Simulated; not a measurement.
# YbBO3, a composed functional: a self-consistent calculation at fixed positions

Program: an electronic-structure code (development build), plane waves with its own PAW datasets. The cell is a known structure type with other elements put in, at an estimated volume. It was generated, and needn't be a real material.

## Input

Lengths are in Å, energies in eV and positions fractional. Keys for the starting density, mixing and convergence are left out.

```yaml
crystal:
  lattice:
    - [3.551061, 0.0, 0.0]
    - [0.0, 3.551061, 0.0]
    - [0.0, 0.0, 3.551061]
  atoms:
    - { symbol: Yb, position: [0.0, 0.0, 0.0] }
    - { symbol: B, position: [0.5, 0.5, 0.5] }
    - { symbol: O, position: [0.5, 0.5, 0.0] }
    - { symbol: O, position: [0.0, 0.5, 0.5] }
    - { symbol: O, position: [0.5, 0.0, 0.5] }
kpoints:
  mp_grid: { grid: [5, 5, 5], shift: [0.0, 0.0, 0.0] }
magnetization:
  spin_polarized: false
scf:
  occupations: { method: fermi_dirac }
  lower_state_search: standard
hamiltonian:
  pseudopotentials: { kind: paw }
  xc: { exchange: r2scan, correlation: pbesol }
basis:
  ecutwfc: 500
```

## Result

- Free energy: -15687.1953 eV per cell, -3137.4391 eV per atom (its zero depends on the PAW datasets)
- Energy extrapolated to zero smearing: -15687.1016 eV per cell
- Valence electrons: 45
- k-points at the start of the run: 10
- Spin: not polarised

Electrons near each atom are the smooth valence density's integral over a sphere (radii in Å: Yb 1.40, B 1.15, O 0.95). The spheres may overlap, only waves up to 11 Å⁻¹ are summed, and the values aren't ionic charges.

| Atom | Electrons |
|---|---|
| Yb 1 | 21.91 |
| B 2 | 2.90 |
| O 3 | 5.80 |
| O 4 | 5.80 |
| O 5 | 5.80 |

Long-wave Fourier components of the smooth valence density, as the integral over the cell of the density times exp(-iG·r), in electrons:

| h k l | d, Å | Re | Im |
|---|---|---|---|
| 0 0 1 | 3.551 | 11.6 | 0.00 |
| 0 1 0 | 3.551 | 11.6 | 0.00 |
| 1 0 0 | 3.551 | 11.6 | 0.00 |
| 0 1 1 | 2.511 | 11.2 | 0.00 |
| 0 1 -1 | 2.511 | 11.2 | 0.00 |
| 1 0 1 | 2.511 | 11.2 | 0.00 |
| 1 0 -1 | 2.511 | 11.2 | 0.00 |
| 1 1 0 | 2.511 | 11.2 | 0.00 |
| 1 -1 0 | 2.511 | 11.2 | 0.00 |
| 1 1 1 | 2.050 | 21.3 | 0.00 |
| 1 1 -1 | 2.050 | 21.3 | 0.00 |
| 1 -1 1 | 2.050 | 21.3 | 0.00 |
| 1 -1 -1 | 2.050 | 21.3 | 0.00 |
| 0 0 2 | 1.776 | 18.0 | 0.00 |

This state isn't known to be the ground state.
